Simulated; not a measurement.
# LaH3Cd, r2SCAN: a self-consistent calculation at fixed positions

Program: an electronic-structure code (development build), plane waves with its own PAW datasets. The cell is a known structure type with other elements put in, at an estimated volume. It was generated, and needn't be a real material.

## Input

Lengths are in Å, energies in eV and positions fractional. Keys for the starting density, mixing and convergence are left out.

```yaml
crystal:
  lattice:
    - [4.017942, 0.0, 0.0]
    - [0.0, 4.017942, 0.0]
    - [0.0, 0.0, 4.017942]
  atoms:
    - { symbol: La, position: [0.0, 0.0, 0.0] }
    - { symbol: H, position: [0.5, 0.5, 0.0] }
    - { symbol: H, position: [0.0, 0.5, 0.5] }
    - { symbol: H, position: [0.5, 0.0, 0.5] }
    - { symbol: Cd, position: [0.5, 0.5, 0.5] }
kpoints:
  mp_grid: { grid: [5, 5, 5], shift: [0.5, 0.5, 0.5] }
magnetization:
  spin_polarized: false
scf:
  occupations: { method: fermi_dirac, width: 0.0648 }
  lower_state_search: "off"
hamiltonian:
  pseudopotentials: { kind: paw }
  xc: r2scan
basis:
  ecutwfc: 500
```

## Result

- Free energy: -14580.8722 eV per cell, -2916.1744 eV per atom (its zero depends on the PAW datasets)
- Energy extrapolated to zero smearing: -14580.8381 eV per cell
- Valence electrons: 34
- k-points at the start of the run: 10
- Spin: not polarised

Electrons near each atom are the smooth valence density's integral over a sphere (radii in Å: La 1.40, H 0.66, Cd 1.40). The spheres may overlap, only waves up to 11 Å⁻¹ are summed, and the values aren't ionic charges.

| Atom | Electrons |
|---|---|
| La 1 | 8.22 |
| H 2 | 0.63 |
| H 3 | 0.63 |
| H 4 | 0.63 |
| Cd 5 | 18.98 |

Long-wave Fourier components of the smooth valence density, as its integral over the cell times exp(-iG·r), in electrons:

| h k l | d, Å | Re | Im |
|---|---|---|---|
| 0 0 1 | 4.018 | -10.6 | 0.00 |
| 0 1 0 | 4.018 | -10.6 | 0.00 |
| 1 0 0 | 4.018 | -10.6 | 0.00 |
| 0 1 1 | 2.841 | 15.9 | 0.00 |
| 0 1 -1 | 2.841 | 15.9 | 0.00 |
| 1 0 1 | 2.841 | 15.9 | 0.00 |
| 1 0 -1 | 2.841 | 15.9 | 0.00 |
| 1 1 0 | 2.841 | 15.9 | 0.00 |
| 1 -1 0 | 2.841 | 15.9 | 0.00 |
| 1 1 1 | 2.320 | -7.00 | 0.00 |
| 1 1 -1 | 2.320 | -7.00 | 0.00 |
| 1 -1 1 | 2.320 | -7.00 | 0.00 |
| 1 -1 -1 | 2.320 | -7.00 | 0.00 |
| 0 0 2 | 2.009 | 12.1 | 0.00 |

This state isn't known to be the ground state.
